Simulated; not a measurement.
# CoHfCaOsO2, r2SCAN: a self-consistent calculation at fixed positions

Program: an electronic-structure code (development build), plane waves with its own PAW datasets. The cell is a stack of two films. It was generated, and needn't be a real material.

## Input

Lengths are in Å, energies in eV and positions fractional. Keys for the starting density, mixing and convergence are left out.

```yaml
crystal:
  lattice:
    - [3.618192, 0.005386, 0.006602]
    - [-0.005386, -3.607181, 0.009387]
    - [0.013599, -0.019335, 7.436667]
  atoms:
    - { symbol: Co, position: [0.014318, 0.043079, 0.091531] }
    - { symbol: Hf, position: [0.457671, 0.555209, 0.271802] }
    - { symbol: Ca, position: [0.617235, 0.654605, 0.832881] }
    - { symbol: Os, position: [0.114516, 0.182533, 0.523724] }
    - { symbol: O, position: [0.174676, 0.632415, 0.535727] }
    - { symbol: O, position: [0.645185, 0.204266, 0.511481] }
kpoints:
  mp_grid: { grid: [5, 5, 3], shift: [0.5, 0.5, 0.5] }
magnetization:
  spin_polarized: false
scf:
  occupations: { method: methfessel_paxton, width: 0.0323 }
  lower_state_search: "off"
hamiltonian:
  pseudopotentials: { kind: paw }
  xc: r2scan
basis:
  ecutwfc: 500
```

## Result

- Free energy: -35216.7130 eV per cell, -5869.4522 eV per atom (its zero depends on the PAW datasets)
- Energy extrapolated to zero smearing: -35216.7128 eV per cell
- Valence electrons: 81
- k-points at the start of the run: 38
- Spin: not polarised

Electrons near each atom are the smooth valence density's integral over a sphere (radii in Å: Co 1.39, Hf 1.40, Ca 1.40, Os 1.40, O 0.95). The spheres may overlap, only waves up to 11 Å⁻¹ are summed, and the values aren't ionic charges.

| Atom | Electrons |
|---|---|
| Co 1 | 16.39 |
| Hf 2 | 23.92 |
| Ca 3 | 8.42 |
| Os 4 | 16.88 |
| O 5 | 6.14 |
| O 6 | 6.07 |

Long-wave Fourier components of the smooth valence density, as its integral over the cell times exp(-iG·r), in electrons:

| h k l | d, Å | Re | Im |
|---|---|---|---|
| 0 0 1 | 7.437 | -10.7 | -21.2 |
| 0 0 2 | 3.718 | 3.12 | -7.83 |
| 1 0 0 | 3.618 | -2.33 | -9.69 |
| 0 1 0 | 3.607 | -5.93 | -2.71 |
| 1 0 1 | 3.258 | -2.58 | 16.3 |
| 0 1 1 | 3.252 | 9.91 | 15.8 |
| 1 0 -1 | 3.249 | 11.9 | 0.64 |
| 0 1 -1 | 3.239 | 8.18 | 1.45 |
| 1 0 2 | 2.598 | 20.6 | -22.9 |
| 0 1 2 | 2.596 | 12.8 | -32.7 |
| 1 0 -2 | 2.588 | 30.8 | 16.8 |
| 0 1 -2 | 2.582 | 30.6 | 0.33 |
| 1 -1 0 | 2.558 | 28.1 | 14.8 |
| 1 1 0 | 2.551 | 26.8 | -10.4 |

This state isn't known to be the ground state.
